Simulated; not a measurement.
# La2GeMgO6, a composed functional: a self-consistent calculation at fixed positions

Program: an electronic-structure code (development build), plane waves with its own PAW datasets. The cell is strained, with displaced atoms. It was generated, and needn't be a real material.

## Input

Lengths are in Å, energies in eV and positions fractional. Keys for the starting density, mixing and convergence are left out.

```yaml
crystal:
  lattice:
    - [2.719149, 1.509547, 4.476098]
    - [-2.834562, 1.487534, 4.555577]
    - [-0.07677, -2.955169, 4.500827]
  atoms:
    - { symbol: La, position: [0.782274, 0.735885, 0.728459] }
    - { symbol: Ge, position: [0.404619, 0.51007, 0.561034] }
    - { symbol: Mg, position: [0.084372, 0.0016, 0.983979] }
    - { symbol: O, position: [0.673443, 0.222843, 0.813737] }
    - { symbol: O, position: [0.813235, 0.659926, 0.260988] }
    - { symbol: O, position: [0.264301, 0.833448, 0.66311] }
    - { symbol: O, position: [0.176173, 0.312272, 0.772217] }
    - { symbol: O, position: [0.696444, 0.267263, 0.345439] }
    - { symbol: O, position: [0.375281, 0.731201, 0.134769] }
    - { symbol: La, position: [0.265402, 0.268758, 0.213382] }
kpoints:
  mp_grid: { grid: [2, 2, 3], shift: [0, 0, 0] }
magnetization:
  spin_polarized: false
scf:
  occupations: { method: methfessel_paxton, width: 0.212 }
hamiltonian:
  pseudopotentials: { kind: paw }
  xc:
    exchange: pbe
    correlation: pbe
    exx: { coeff: 0.14, omega: 0.292 }
basis:
  ecutwfc: 420
```

## Result

The hybrid ran on the mesh above. Its free energy and density were then corrected to a 4×4×4 mesh, by adding the change that a PBE run showed between the two meshes.

- Free energy: -22134.1041 eV per cell, -2213.4104 eV per atom (its zero depends on the PAW datasets)
- Valence electrons: 82
- k-points at the start of the run: 8
- Spin: not polarised

Electrons near each atom are the smooth valence density's integral over a sphere (radii in Å: La 1.40, Ge 1.40, Mg 1.40, O 0.95). The spheres may overlap, only waves up to 11 Å⁻¹ are summed, and the values aren't ionic charges.

| Atom | Electrons |
|---|---|
| La 1 | 8.39 |
| Ge 2 | 15.27 |
| Mg 3 | 11.15 |
| O 4 | 5.76 |
| O 5 | 5.69 |
| O 6 | 5.81 |
| O 7 | 6.15 |
| O 8 | 5.77 |
| O 9 | 5.88 |
| La 10 | 8.46 |

Long-wave Fourier components of the smooth valence density, as its integral over the cell times exp(-iG·r), in electrons:

| h k l | d, Å | Re | Im |
|---|---|---|---|
| 1 1 1 | 4.509 | -7.24 | -4.88 |
| 0 1 0 | 4.473 | -7.00 | -0.47 |
| 1 0 0 | 4.436 | -5.63 | -9.52 |
| 0 0 1 | 4.222 | -1.37 | 5.90 |
| 0 1 1 | 3.914 | 14.5 | -0.02 |
| 1 0 1 | 3.807 | 15.0 | -1.27 |
| 1 1 0 | 3.731 | 11.8 | 0.22 |
| 1 2 1 | 2.781 | 15.7 | 4.07 |
| 1 -1 0 | 2.776 | 10.6 | -0.71 |
| 2 1 1 | 2.724 | 11.2 | -1.55 |
| 1 1 2 | 2.685 | 16.7 | -4.60 |
| 1 0 -1 | 2.627 | 5.93 | -1.64 |
| 0 1 -1 | 2.609 | 12.4 | -2.08 |
| 0 2 1 | 2.395 | -8.92 | 2.02 |

This state isn't known to be the ground state.
